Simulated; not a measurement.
# Ce3LaRh4Sb4, a composed functional: a self-consistent calculation at fixed positions

Program: an electronic-structure code (development build), plane waves with its own PAW datasets. The cell is a crystal's, with a point defect. It was generated, and needn't be a real material.

## Input

Lengths are in Å, energies in eV and positions fractional. Keys for the starting density, mixing and convergence are left out.

```yaml
crystal:
  lattice:
    - [7.283193, 0.089166, -0.047592]
    - [0.055526, 4.74241, 0.004229]
    - [-0.050428, 0.007195, 7.877011]
  atoms:
    - { symbol: Ce, position: [0.010242, 0.248172, 0.698178] }
    - { symbol: Ce, position: [0.488539, 0.745896, 0.196214] }
    - { symbol: Ce, position: [0.514556, 0.25458, 0.799888] }
    - { symbol: La, position: [0.987368, 0.74596, 0.295909] }
    - { symbol: Rh, position: [0.302045, 0.243596, 0.419608] }
    - { symbol: Rh, position: [0.197712, 0.744447, 0.918889] }
    - { symbol: Rh, position: [0.800945, 0.25567, 0.084122] }
    - { symbol: Rh, position: [0.697663, 0.756827, 0.585695] }
    - { symbol: Sb, position: [0.189794, 0.252512, 0.086437] }
    - { symbol: Sb, position: [0.303661, 0.752082, 0.583595] }
    - { symbol: Sb, position: [0.689145, 0.238043, 0.410291] }
    - { symbol: Sb, position: [0.818674, 0.755796, 0.910285] }
kpoints:
  mp_grid: { grid: [3, 4, 3], shift: [0.5, 0.5, 0.0] }
magnetization:
  spin_polarized: false
scf:
  occupations: { method: fermi_dirac }
  lower_state_search: "off"
hamiltonian:
  pseudopotentials: { kind: paw }
  xc: { exchange: { b88: 0.24, pbe: 0.76 }, correlation: vwn5 }
basis:
  ecutwfc: 420
```

## Result

- Free energy: -78300.0031 eV per cell, -6525.0003 eV per atom (its zero depends on the PAW datasets)
- Energy extrapolated to zero smearing: -78299.7014 eV per cell
- Valence electrons: 175
- k-points at the start of the run: 18
- Spin: not polarised

Electrons near each atom are the smooth valence density's integral over a sphere (radii in Å: Ce 1.40, La 1.40, Rh 1.40, Sb 1.40). The spheres may overlap, only waves up to 11 Å⁻¹ are summed, and the values aren't ionic charges.

| Atom | Electrons |
|---|---|
| Ce 1 | 9.38 |
| Ce 2 | 9.38 |
| Ce 3 | 9.37 |
| La 4 | 8.32 |
| Rh 5 | 16.34 |
| Rh 6 | 16.35 |
| Rh 7 | 16.34 |
| Rh 8 | 16.32 |
| Sb 9 | 13.37 |
| Sb 10 | 13.36 |
| Sb 11 | 13.37 |
| Sb 12 | 13.37 |

Long-wave Fourier components of the smooth valence density, as its integral over the cell times exp(-iG·r), in electrons:

| h k l | d, Å | Re | Im |
|---|---|---|---|
| 0 0 1 | 7.877 | 0.55 | 0.87 |
| 1 0 0 | 7.281 | 0.10 | -0.20 |
| 1 0 -1 | 5.382 | 21.9 | -1.13 |
| 1 0 1 | 5.312 | 21.4 | 1.60 |
| 0 1 0 | 4.741 | 0.94 | -0.83 |
| 0 1 1 | 4.066 | -26.4 | 0.79 |
| 0 1 -1 | 4.059 | 21.3 | 0.42 |
| 1 1 0 | 4.018 | -0.01 | 1.44 |
| 0 0 2 | 3.938 | 25.1 | -1.21 |
| 1 -1 0 | 3.930 | -1.16 | 0.86 |
| 2 0 0 | 3.641 | -45.8 | -0.31 |
| 1 1 -1 | 3.587 | 10.8 | 0.54 |
| 1 1 1 | 3.571 | 7.65 | 0.14 |
| 1 -1 -1 | 3.529 | -8.62 | -1.63 |

This state isn't known to be the ground state.
